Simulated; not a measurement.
# MgPd, PBE: a self-consistent calculation at fixed positions

Program: an electronic-structure code (development build), plane waves with its own PAW datasets. The cell is strained, with displaced atoms. It was generated, and needn't be a real material.

## Input

Lengths are in Å, energies in eV and positions fractional. Keys for the starting density, mixing and convergence are left out.

```yaml
crystal:
  lattice:
    - [3.192655, 0.003999, -0.006727]
    - [0.003999, 3.152971, 0.012755]
    - [-0.006727, 0.012755, 3.178468]
  atoms:
    - { symbol: Mg, position: [0.930089, 0.96529, 0.009525] }
    - { symbol: Pd, position: [0.467652, 0.520756, 0.39265] }
kpoints:
  mp_grid: { grid: [6, 6, 6], shift: [0.5, 0.0, 0.0] }
magnetization:
  spin_polarized: false
scf:
  occupations: { method: fermi_dirac }
  lower_state_search: "off"
hamiltonian:
  pseudopotentials: { kind: paw }
  xc: pbe
basis:
  ecutwfc: 420
```

## Result

- Free energy: -8897.6810 eV per cell, -4448.8405 eV per atom (its zero depends on the PAW datasets)
- Energy extrapolated to zero smearing: -8897.6672 eV per cell
- Valence electrons: 28
- k-points at the start of the run: 108
- Spin: not polarised

Electrons near each atom are the smooth valence density's integral over a sphere (radii in Å: Mg 1.40, Pd 1.40). The spheres may overlap, only waves up to 11 Å⁻¹ are summed, and the values aren't ionic charges.

| Atom | Electrons |
|---|---|
| Mg 1 | 9.36 |
| Pd 2 | 17.35 |

Long-wave Fourier components of the smooth valence density, as its integral over the cell times exp(-iG·r), in electrons:

| h k l | d, Å | Re | Im |
|---|---|---|---|
| 1 0 0 | 3.193 | -5.38 | 0.66 |
| 0 0 1 | 3.178 | -2.21 | -8.10 |
| 0 1 0 | 3.153 | -4.92 | 3.18 |
| 1 0 -1 | 2.257 | 13.2 | -1.02 |
| 1 0 1 | 2.248 | 11.2 | 8.95 |
| 0 1 1 | 2.248 | 13.5 | 5.46 |
| 1 1 0 | 2.246 | 13.5 | 4.37 |
| 1 -1 0 | 2.240 | 14.1 | 4.17 |
| 0 1 -1 | 2.229 | 11.8 | -4.50 |
| 1 -1 -1 | 1.839 | -0.85 | 3.66 |
| 1 1 1 | 1.837 | -0.23 | -1.32 |
| 1 1 -1 | 1.832 | -1.19 | 7.19 |
| 1 -1 1 | 1.824 | 1.95 | -4.51 |
| 2 0 0 | 1.596 | 7.61 | 5.68 |

This state isn't known to be the ground state.
